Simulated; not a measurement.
# Tl4Pd2Sr2, BLYP: a self-consistent calculation at fixed positions

Program: an electronic-structure code (development build), plane waves with its own PAW datasets. The cell matches entry 4313943 of the Crystallography Open Database, at 1.017 times its volume per atom.

## Input

Lengths are in Å, energies in eV and positions fractional. Keys for the starting density, mixing and convergence are left out.

```yaml
crystal:
  lattice:
    - [4.521611, 0.0, 0.0]
    - [2.260805, -5.535352, 0.0]
    - [0.0, 0.0, -8.194413]
  atoms:
    - { symbol: Tl, position: [0.14675, 0.7065, 0.44842] }
    - { symbol: Tl, position: [0.85325, 0.2935, 0.94842] }
    - { symbol: Tl, position: [0.85325, 0.2935, 0.55158] }
    - { symbol: Tl, position: [0.14675, 0.7065, 0.05158] }
    - { symbol: Pd, position: [0.28169, 0.43662, 0.75] }
    - { symbol: Pd, position: [0.71831, 0.56338, 0.25] }
    - { symbol: Sr, position: [0.43484, 0.13032, 0.25] }
    - { symbol: Sr, position: [0.56516, 0.86968, 0.75] }
kpoints:
  mp_grid: { grid: [4, 3, 3], shift: [0.5, 0.0, 0.0] }
magnetization:
  spin_polarized: false
scf:
  occupations: { method: fermi_dirac, width: 0.0129 }
  lower_state_search: "off"
hamiltonian:
  pseudopotentials: { kind: paw }
  xc: blyp
basis:
  ecutwfc: 420
```

## Result

- Free energy: -66979.7446 eV per cell, -8372.4681 eV per atom (its zero depends on the PAW datasets)
- Energy extrapolated to zero smearing: -66979.7442 eV per cell
- Valence electrons: 108
- k-points at the start of the run: 12
- Spin: not polarised

Electrons near each atom are the smooth valence density's integral over a sphere (radii in Å: Tl 1.40, Pd 1.40, Sr 1.40). The spheres may overlap, only waves up to 11 Å⁻¹ are summed, and the values aren't ionic charges.

| Atom | Electrons |
|---|---|
| Tl 1 | 11.39 |
| Tl 2 | 11.39 |
| Tl 3 | 11.39 |
| Tl 4 | 11.39 |
| Pd 5 | 17.31 |
| Pd 6 | 17.31 |
| Sr 7 | 8.04 |
| Sr 8 | 8.04 |

Long-wave Fourier components of the smooth valence density, as its integral over the cell times exp(-iG·r), in electrons:

| h k l | d, Å | Re | Im |
|---|---|---|---|
| 0 1 0 | 5.535 | -30.3 | 0.00 |
| 0 1 1 | 4.587 | 13.6 | 0.00 |
| 0 1 -1 | 4.587 | -13.6 | 0.00 |
| 1 0 0 | 4.186 | 5.00 | 0.00 |
| 1 1 0 | 4.186 | 5.00 | 0.00 |
| 0 0 2 | 4.097 | -11.9 | 0.00 |
| 1 0 1 | 3.728 | 13.4 | 0.00 |
| 1 0 -1 | 3.728 | -13.4 | 0.00 |
| 1 1 1 | 3.728 | -13.4 | 0.00 |
| 1 1 -1 | 3.728 | 13.4 | 0.00 |
| 0 1 2 | 3.293 | 9.65 | 0.00 |
| 0 1 -2 | 3.293 | 9.65 | 0.00 |
| 1 0 2 | 2.928 | 25.8 | 0.00 |
| 1 0 -2 | 2.928 | 25.8 | 0.00 |

This state isn't known to be the ground state.
